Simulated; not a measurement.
# Zr3AlSi3, PBE: a self-consistent calculation at fixed positions

Program: an electronic-structure code (development build), plane waves with its own PAW datasets. The cell is a crystal's, with a point defect. It was generated, and needn't be a real material.

## Input

Lengths are in Å, energies in eV and positions fractional. Keys for the starting density, mixing and convergence are left out.

```yaml
crystal:
  lattice:
    - [3.577532, 0.087381, -0.018581]
    - [0.088037, 3.637981, -0.088594]
    - [-0.050632, -0.239616, 10.079876]
  atoms:
    - { symbol: Zr, position: [0.507247, 0.992531, 0.999664] }
    - { symbol: Zr, position: [0.012754, 0.021651, 0.303949] }
    - { symbol: Zr, position: [0.019165, 0.01225, 0.702469] }
    - { symbol: Al, position: [0.469297, 0.522186, 0.496766] }
    - { symbol: Si, position: [0.997345, 0.509906, 0.891256] }
    - { symbol: Si, position: [0.522066, 0.50687, 0.223083] }
    - { symbol: Si, position: [0.53025, 0.518067, 0.787563] }
kpoints:
  mp_grid: { grid: [5, 5, 2], shift: [0.0, 0.0, 0.5] }
magnetization:
  spin_polarized: false
scf:
  occupations: { method: fermi_dirac, width: 0.0142 }
  lower_state_search: "off"
hamiltonian:
  pseudopotentials: { kind: paw }
  xc: pbe
basis:
  ecutwfc: 420
```

## Result

- Free energy: -14998.0919 eV per cell, -2142.5846 eV per atom (its zero depends on the PAW datasets)
- Energy extrapolated to zero smearing: -14998.0899 eV per cell
- Valence electrons: 51
- k-points at the start of the run: 25
- Spin: not polarised

Electrons near each atom are the smooth valence density's integral over a sphere (radii in Å: Zr 1.40, Al 1.40, Si 1.40). The spheres may overlap, only waves up to 11 Å⁻¹ are summed, and the values aren't ionic charges.

| Atom | Electrons |
|---|---|
| Zr 1 | 10.11 |
| Zr 2 | 10.08 |
| Zr 3 | 10.25 |
| Al 4 | 1.85 |
| Si 5 | 4.32 |
| Si 6 | 3.54 |
| Si 7 | 4.32 |

Long-wave Fourier components of the smooth valence density, as its integral over the cell times exp(-iG·r), in electrons:

| h k l | d, Å | Re | Im |
|---|---|---|---|
| 0 0 1 | 10.071 | 5.81 | 2.31 |
| 0 0 2 | 5.035 | -8.15 | 3.58 |
| 0 1 0 | 3.632 | 15.4 | -0.66 |
| 1 0 0 | 3.574 | 4.61 | -0.69 |
| 0 1 -1 | 3.470 | 2.10 | 1.56 |
| 1 0 -1 | 3.377 | -9.71 | -0.02 |
| 0 1 1 | 3.365 | 0.98 | 0.14 |
| 1 0 1 | 3.360 | -9.34 | 2.04 |
| 0 0 3 | 3.357 | 14.4 | 0.84 |
| 0 1 -2 | 3.015 | -2.28 | 2.18 |
| 1 0 -2 | 2.926 | -13.1 | -0.43 |
| 1 0 2 | 2.903 | -13.3 | 1.92 |
| 0 1 2 | 2.881 | -2.02 | 0.45 |
| 1 1 0 | 2.611 | 5.45 | -2.36 |

This state isn't known to be the ground state.
